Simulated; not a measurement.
# ReO6Sr2K, a composed functional: a self-consistent calculation at fixed positions

Program: an electronic-structure code (development build), plane waves with its own PAW datasets. The cell is a known structure type with other elements put in, at an estimated volume. It was generated, and needn't be a real material.

## Input

Lengths are in Å, energies in eV and positions fractional. Keys for the starting density, mixing and convergence are left out.

```yaml
crystal:
  lattice:
    - [0.0, 5.857082, 0.0]
    - [5.857082, 0.0, 0.0]
    - [2.928541, 2.928541, -4.202536]
  atoms:
    - { symbol: Re, position: [0.5, 0.5, 0.0] }
    - { symbol: O, position: [0.257, 0.257, 0.486] }
    - { symbol: O, position: [0.743, 0.743, 0.514] }
    - { symbol: O, position: [0.2238, 0.2934, 0.0] }
    - { symbol: O, position: [0.2934, 0.7762, 0.0] }
    - { symbol: O, position: [0.7762, 0.7066, 0.0] }
    - { symbol: O, position: [0.7066, 0.2238, 0.0] }
    - { symbol: Sr, position: [0.75, 0.25, 0.5] }
    - { symbol: Sr, position: [0.25, 0.75, 0.5] }
    - { symbol: K, position: [0.0, 0.0, 0.0] }
kpoints:
  mp_grid: { grid: [4, 4, 4], shift: [0.0, 0.0, 0.0] }
magnetization:
  spin_polarized: false
scf:
  occupations: { method: tetrahedron }
  lower_state_search: "off"
hamiltonian:
  pseudopotentials: { kind: paw }
  xc: { exchange: r2scan, correlation: pbe }
basis:
  ecutwfc: 500
```

## Result

- Free energy: -22946.0841 eV per cell, -2294.6084 eV per atom (its zero depends on the PAW datasets)
- Valence electrons: 80
- k-points at the start of the run: 14
- Spin: not polarised

Electrons near each atom are the smooth valence density's integral over a sphere (radii in Å: Re 1.40, O 0.95, Sr 1.40, K 1.40). The spheres may overlap, only waves up to 11 Å⁻¹ are summed, and the values aren't ionic charges.

| Atom | Electrons |
|---|---|
| Re 1 | 13.72 |
| O 2 | 5.66 |
| O 3 | 5.66 |
| O 4 | 5.67 |
| O 5 | 5.67 |
| O 6 | 5.67 |
| O 7 | 5.67 |
| Sr 8 | 7.93 |
| Sr 9 | 7.93 |
| K 10 | 8.64 |

Long-wave Fourier components of the smooth valence density, as its integral over the cell times exp(-iG·r), in electrons:

| h k l | d, Å | Re | Im |
|---|---|---|---|
| 0 1 0 | 4.805 | -5.81 | 0.00 |
| 0 1 1 | 4.805 | -5.81 | 0.00 |
| 1 0 0 | 4.805 | -5.81 | 0.00 |
| 1 0 1 | 4.805 | -5.81 | 0.00 |
| 0 0 1 | 4.202 | 15.0 | 0.00 |
| 1 1 1 | 4.142 | 13.9 | 0.00 |
| 1 -1 0 | 4.142 | 13.9 | 0.00 |
| 1 1 0 | 2.950 | 12.1 | 0.00 |
| 1 1 2 | 2.950 | 12.1 | 0.00 |
| 1 -1 1 | 2.950 | 12.1 | 0.00 |
| 1 -1 -1 | 2.950 | 12.1 | 0.00 |
| 0 2 1 | 2.929 | 14.6 | 0.00 |
| 2 0 1 | 2.929 | 14.6 | 0.00 |
| 0 1 2 | 2.527 | -1.95 | 0.00 |

This state isn't known to be the ground state.
